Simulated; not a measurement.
# IrCd2Na3O6, PBE: a self-consistent calculation at fixed positions

Program: an electronic-structure code (development build), plane waves with its own PAW datasets. The cell is a slab in vacuum. It was generated, and needn't be a real material.

## Input

Lengths are in Å, energies in eV and positions fractional. Keys for the starting density, mixing and convergence are left out.

```yaml
crystal:
  lattice:
    - [5.663079, 0.0, 0.0]
    - [-3.100349, 4.870275, 0.0]
    - [0.0, 0.0, 14.156932]
  atoms:
    - { symbol: Ir, position: [0.178937, 0.12147, 0.235771] }
    - { symbol: Cd, position: [0.840757, 0.450561, 0.229423] }
    - { symbol: Cd, position: [0.559625, 0.823073, 0.249742] }
    - { symbol: Na, position: [0.531007, 0.545452, 0.062725] }
    - { symbol: Na, position: [0.837472, 0.181464, 0.050218] }
    - { symbol: Na, position: [0.191232, 0.843294, 0.058177] }
    - { symbol: O, position: [0.884138, 0.12072, 0.31682] }
    - { symbol: O, position: [0.182447, 0.424161, 0.165636] }
    - { symbol: O, position: [0.517773, 0.175571, 0.162518] }
    - { symbol: O, position: [0.199942, 0.83602, 0.327743] }
    - { symbol: O, position: [0.923331, 0.87779, 0.152309] }
    - { symbol: O, position: [0.468539, 0.374951, 0.318796] }
kpoints:
  mp_grid: { grid: [4, 4, 1], shift: [0.0, 0.0, 0.0] }
magnetization:
  spin_polarized: false
scf:
  occupations: { method: fermi_dirac }
  lower_state_search: "off"
hamiltonian:
  pseudopotentials: { kind: paw }
  xc: pbe
basis:
  ecutwfc: 420
```

## Result

- Free energy: -36299.5920 eV per cell, -3024.9660 eV per atom (its zero depends on the PAW datasets)
- Energy extrapolated to zero smearing: -36299.4442 eV per cell
- Valence electrons: 120
- k-points at the start of the run: 10
- Spin: not polarised

Electrons near each atom are the smooth valence density's integral over a sphere (radii in Å: Ir 1.40, Cd 1.40, Na 1.40, O 0.95). The spheres may overlap, only waves up to 11 Å⁻¹ are summed, and the values aren't ionic charges.

| Atom | Electrons |
|---|---|
| Ir 1 | 16.67 |
| Cd 2 | 19.06 |
| Cd 3 | 18.90 |
| Na 4 | 8.40 |
| Na 5 | 8.36 |
| Na 6 | 8.46 |
| O 7 | 5.61 |
| O 8 | 5.66 |
| O 9 | 5.74 |
| O 10 | 5.42 |
| O 11 | 5.79 |
| O 12 | 5.55 |

Long-wave Fourier components of the smooth valence density, as its integral over the cell times exp(-iG·r), in electrons:

| h k l | d, Å | Re | Im |
|---|---|---|---|
| 0 0 1 | 14.157 | 30.2 | -95.8 |
| 0 0 2 | 7.079 | -50.3 | -26.0 |
| 1 -1 0 | 5.012 | 0.99 | -0.23 |
| 0 1 0 | 4.870 | 5.61 | -4.24 |
| 1 0 0 | 4.777 | 0.53 | 4.63 |
| 1 -1 1 | 4.724 | -0.91 | -1.87 |
| 1 -1 -1 | 4.724 | -0.12 | 1.02 |
| 0 0 3 | 4.719 | 0.27 | 25.9 |
| 0 1 1 | 4.605 | -5.35 | -5.24 |
| 0 1 -1 | 4.605 | 2.96 | 3.62 |
| 1 0 1 | 4.527 | 6.14 | 2.24 |
| 1 0 -1 | 4.527 | -2.41 | 2.31 |
| 1 -1 2 | 4.090 | -3.46 | -0.80 |
| 1 -1 -2 | 4.090 | 1.28 | 0.16 |

This state isn't known to be the ground state.
